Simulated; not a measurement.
# Ca2Ti2Si2O10, PBE: a self-consistent calculation at fixed positions

Program: an electronic-structure code (development build), plane waves with its own PAW datasets. The cell is a slab in vacuum. It was generated, and needn't be a real material.

## Input

Lengths are in Å, energies in eV and positions fractional. Keys for the starting density, mixing and convergence are left out.

```yaml
crystal:
  lattice:
    - [6.992947, 0.0, 0.0]
    - [1.351144, -5.246186, 0.0]
    - [0.0, 0.0, 22.50865747]
  atoms:
    - { symbol: Ca, position: [0.284886, 0.762716, 0.42558359] }
    - { symbol: Ca, position: [0.971898, 0.860915, 0.5729865] }
    - { symbol: Ti, position: [0.122431, 0.317461, 0.50074388] }
    - { symbol: Ti, position: [0.627538, 0.339189, 0.50203729] }
    - { symbol: Si, position: [0.792423, 0.739133, 0.42869753] }
    - { symbol: Si, position: [0.466926, 0.906722, 0.57031843] }
    - { symbol: O, position: [0.89847, 0.222535, 0.51733986] }
    - { symbol: O, position: [0.359645, 0.4199, 0.48745292] }
    - { symbol: O, position: [0.653321, 0.035829, 0.44555935] }
    - { symbol: O, position: [0.137488, 0.441295, 0.5863496] }
    - { symbol: O, position: [0.598334, 0.612969, 0.55436656] }
    - { symbol: O, position: [0.128171, 0.221387, 0.4136504] }
    - { symbol: O, position: [0.993181, 0.673455, 0.47766458] }
    - { symbol: O, position: [0.6808, 0.51289, 0.43433915] }
    - { symbol: O, position: [0.261438, 0.971766, 0.5218421] }
    - { symbol: O, position: [0.592575, 0.097691, 0.56625231] }
kpoints:
  mp_grid: { grid: [3, 4, 1], shift: [0.0, 0.5, 0.0] }
magnetization:
  spin_polarized: false
scf:
  occupations: { method: fermi_dirac }
hamiltonian:
  pseudopotentials: { kind: paw }
  xc: pbe
basis:
  ecutwfc: 420
```

## Result

- Free energy: -15590.1553 eV per cell, -974.3847 eV per atom (its zero depends on the PAW datasets)
- Energy extrapolated to zero smearing: -15590.0498 eV per cell
- Valence electrons: 112
- k-points at the start of the run: 6
- Spin: not polarised

Electrons near each atom are the smooth valence density's integral over a sphere (radii in Å: Ca 1.40, Ti 1.40, Si 1.40, O 0.95). The spheres may overlap, only waves up to 11 Å⁻¹ are summed, and the values aren't ionic charges.

| Atom | Electrons |
|---|---|
| Ca 1 | 8.41 |
| Ca 2 | 8.49 |
| Ti 3 | 12.18 |
| Ti 4 | 12.35 |
| Si 5 | 5.32 |
| Si 6 | 5.87 |
| O 7 | 5.81 |
| O 8 | 5.77 |
| O 9 | 5.69 |
| O 10 | 5.50 |
| O 11 | 5.80 |
| O 12 | 5.48 |
| O 13 | 5.77 |
| O 14 | 5.84 |
| O 15 | 5.76 |
| O 16 | 5.89 |

Long-wave Fourier components of the smooth valence density, as the integral over the cell of the density times exp(-iG·r), in electrons:

| h k l | d, Å | Re | Im |
|---|---|---|---|
| 0 0 1 | 22.509 | -105 | 0.28 |
| 0 0 2 | 11.254 | 84.4 | -0.60 |
| 0 0 3 | 7.503 | -57.1 | 0.97 |
| 1 0 0 | 6.772 | 3.66 | -3.09 |
| 1 0 1 | 6.485 | -4.41 | 3.64 |
| 1 0 -1 | 6.485 | -1.67 | 1.25 |
| 1 0 2 | 5.803 | 3.91 | -2.95 |
| 1 0 -2 | 5.803 | -0.88 | 1.23 |
| 0 0 4 | 5.627 | 29.4 | -1.35 |
| 0 1 0 | 5.246 | -6.99 | -10.4 |
| 0 1 1 | 5.109 | 7.31 | 12.5 |
| 0 1 -1 | 5.109 | 6.76 | 9.20 |
| 1 0 3 | 5.027 | -2.65 | 1.64 |
| 1 0 -3 | 5.027 | 2.92 | -3.21 |

This state isn't known to be the ground state.
